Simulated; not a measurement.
# Rh8La4, PBE: a self-consistent calculation at fixed positions

Program: an electronic-structure code (development build), plane waves with its own PAW datasets. The cell is disordered. It was generated, and needn't be a real material.

## Input

Lengths are in Å, energies in eV and positions fractional. Keys for the starting density, mixing and convergence are left out.

```yaml
crystal:
  lattice:
    - [5.88196, 0.279758, 1.023589]
    - [0.230929, 6.227436, 1.129827]
    - [0.022527, 0.588779, 6.987663]
  atoms:
    - { symbol: Rh, position: [0.260394, 0.147912, 0.800366] }
    - { symbol: Rh, position: [0.50558, 0.129933, 0.213311] }
    - { symbol: Rh, position: [0.999365, 0.952019, 0.517297] }
    - { symbol: Rh, position: [0.379415, 0.668644, 0.566351] }
    - { symbol: Rh, position: [0.981909, 0.560803, 0.569158] }
    - { symbol: Rh, position: [0.21554, 0.278762, 0.438759] }
    - { symbol: Rh, position: [0.019306, 0.193514, 0.171001] }
    - { symbol: Rh, position: [0.080436, 0.656544, 0.856004] }
    - { symbol: La, position: [0.235579, 0.724487, 0.188715] }
    - { symbol: La, position: [0.62815, 0.520573, 0.900959] }
    - { symbol: La, position: [0.676756, 0.321263, 0.469645] }
    - { symbol: La, position: [0.77666, 0.016939, 0.891882] }
kpoints:
  mp_grid: { grid: [3, 3, 3], shift: [0.5, 0.5, 0.5] }
magnetization:
  spin_polarized: false
scf:
  occupations: { method: fermi_dirac }
  lower_state_search: "off"
hamiltonian:
  pseudopotentials: { kind: paw }
  xc: pbe
basis:
  ecutwfc: 420
```

## Result

- Free energy: -76222.4878 eV per cell, -6351.8740 eV per atom (its zero depends on the PAW datasets)
- Energy extrapolated to zero smearing: -76222.2802 eV per cell
- Valence electrons: 180
- k-points at the start of the run: 14
- Spin: not polarised

Electrons near each atom are the smooth valence density's integral over a sphere (radii in Å: Rh 1.40, La 1.40). The spheres may overlap, only waves up to 11 Å⁻¹ are summed, and the values aren't ionic charges.

| Atom | Electrons |
|---|---|
| Rh 1 | 16.06 |
| Rh 2 | 16.31 |
| Rh 3 | 16.54 |
| Rh 4 | 16.34 |
| Rh 5 | 16.69 |
| Rh 6 | 16.66 |
| Rh 7 | 16.24 |
| Rh 8 | 16.49 |
| La 9 | 8.43 |
| La 10 | 8.45 |
| La 11 | 8.54 |
| La 12 | 8.50 |

Long-wave Fourier components of the smooth valence density, as the integral over the cell of the density times exp(-iG·r), in electrons:

| h k l | d, Å | Re | Im |
|---|---|---|---|
| 0 0 1 | 6.689 | -23.9 | 7.65 |
| 0 1 0 | 6.100 | 1.69 | -15.4 |
| 1 0 0 | 5.867 | 27.0 | -33.4 |
| 0 1 1 | 5.187 | -16.0 | -19.0 |
| 1 0 1 | 4.794 | -5.93 | 21.6 |
| 1 1 0 | 4.384 | -0.35 | 9.17 |
| 1 1 1 | 4.286 | -9.58 | -3.06 |
| 1 0 -1 | 4.107 | -12.1 | 0.87 |
| 1 -1 0 | 4.089 | 0.15 | -6.62 |
| 0 1 -1 | 4.040 | 36.9 | 11.1 |
| 1 -1 -1 | 3.581 | -19.1 | -6.97 |
| 1 -1 1 | 3.403 | 3.01 | -0.85 |
| 0 0 2 | 3.345 | 9.69 | -0.93 |
| 0 1 2 | 3.294 | -9.46 | 15.6 |

This state isn't known to be the ground state.
